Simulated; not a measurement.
# B6Ni3Er2, LDA: a self-consistent calculation at fixed positions

Program: an electronic-structure code (development build), plane waves with its own PAW datasets. The cell is strained, with displaced atoms. It was generated, and needn't be a real material.

## Input

Lengths are in Å, energies in eV and positions fractional. Keys for the starting density, mixing and convergence are left out.

```yaml
crystal:
  lattice:
    - [3.816365, 4.358915, 0.09931]
    - [3.749683, -4.299425, -0.103437]
    - [0.001855, -0.081315, -3.565111]
  atoms:
    - { symbol: B, position: [0.314459, 0.31814, 0.501644] }
    - { symbol: B, position: [0.683316, 0.678111, 0.498781] }
    - { symbol: Ni, position: [0.012835, 0.00513, 0.53376] }
    - { symbol: B, position: [0.387689, 0.064611, 0.471251] }
    - { symbol: B, position: [0.612394, 0.927184, 0.52449] }
    - { symbol: B, position: [0.065064, 0.391314, 0.492516] }
    - { symbol: B, position: [0.921647, 0.594751, 0.460591] }
    - { symbol: Ni, position: [0.21265, 0.220722, 0.991317] }
    - { symbol: Ni, position: [0.779866, 0.782755, 0.003971] }
    - { symbol: Er, position: [0.274737, 0.742063, 0.019679] }
    - { symbol: Er, position: [0.701479, 0.279134, 0.991739] }
kpoints:
  mp_grid: { grid: [3, 3, 5], shift: [0.0, 0.0, 0.5] }
magnetization:
  spin_polarized: false
scf:
  occupations: { method: cold, width: 0.0161 }
  lower_state_search: "off"
hamiltonian:
  pseudopotentials: { kind: paw }
  xc: lda
basis:
  ecutwfc: 420
```

## Result

- Free energy: -41945.5767 eV per cell, -3813.2342 eV per atom (its zero depends on the PAW datasets)
- Energy extrapolated to zero smearing: -41945.5777 eV per cell
- Valence electrons: 116
- k-points at the start of the run: 23
- Spin: not polarised

Electrons near each atom are the smooth valence density's integral over a sphere (radii in Å: B 1.15, Ni 1.38, Er 1.40). The spheres may overlap, only waves up to 11 Å⁻¹ are summed, and the values aren't ionic charges.

| Atom | Electrons |
|---|---|
| B 1 | 3.64 |
| B 2 | 3.67 |
| Ni 3 | 18.12 |
| B 4 | 3.45 |
| B 5 | 3.45 |
| B 6 | 3.52 |
| B 7 | 3.54 |
| Ni 8 | 18.46 |
| Ni 9 | 18.42 |
| Er 10 | 20.16 |
| Er 11 | 20.14 |

Long-wave Fourier components of the smooth valence density, as its integral over the cell times exp(-iG·r), in electrons:

| h k l | d, Å | Re | Im |
|---|---|---|---|
| 1 0 0 | 5.739 | 13.4 | -1.65 |
| 0 1 0 | 5.651 | 16.9 | -0.38 |
| 1 -1 0 | 4.325 | 14.4 | -4.34 |
| 1 1 0 | 3.783 | 10.5 | -2.24 |
| 0 0 1 | 3.562 | 36.5 | 1.79 |
| 1 0 -1 | 3.067 | -12.2 | -1.95 |
| 0 1 1 | 3.057 | -6.78 | 3.83 |
| 1 0 1 | 2.987 | -14.8 | 3.40 |
| 0 1 -1 | 2.972 | -14.1 | -2.61 |
| 2 0 0 | 2.870 | -35.9 | -6.94 |
| 0 2 0 | 2.826 | -37.4 | 3.41 |
| 1 -1 -1 | 2.814 | -12.8 | -6.66 |
| 2 -1 0 | 2.709 | 31.4 | 1.85 |
| 1 -1 1 | 2.689 | -11.8 | 2.16 |

This state isn't known to be the ground state.
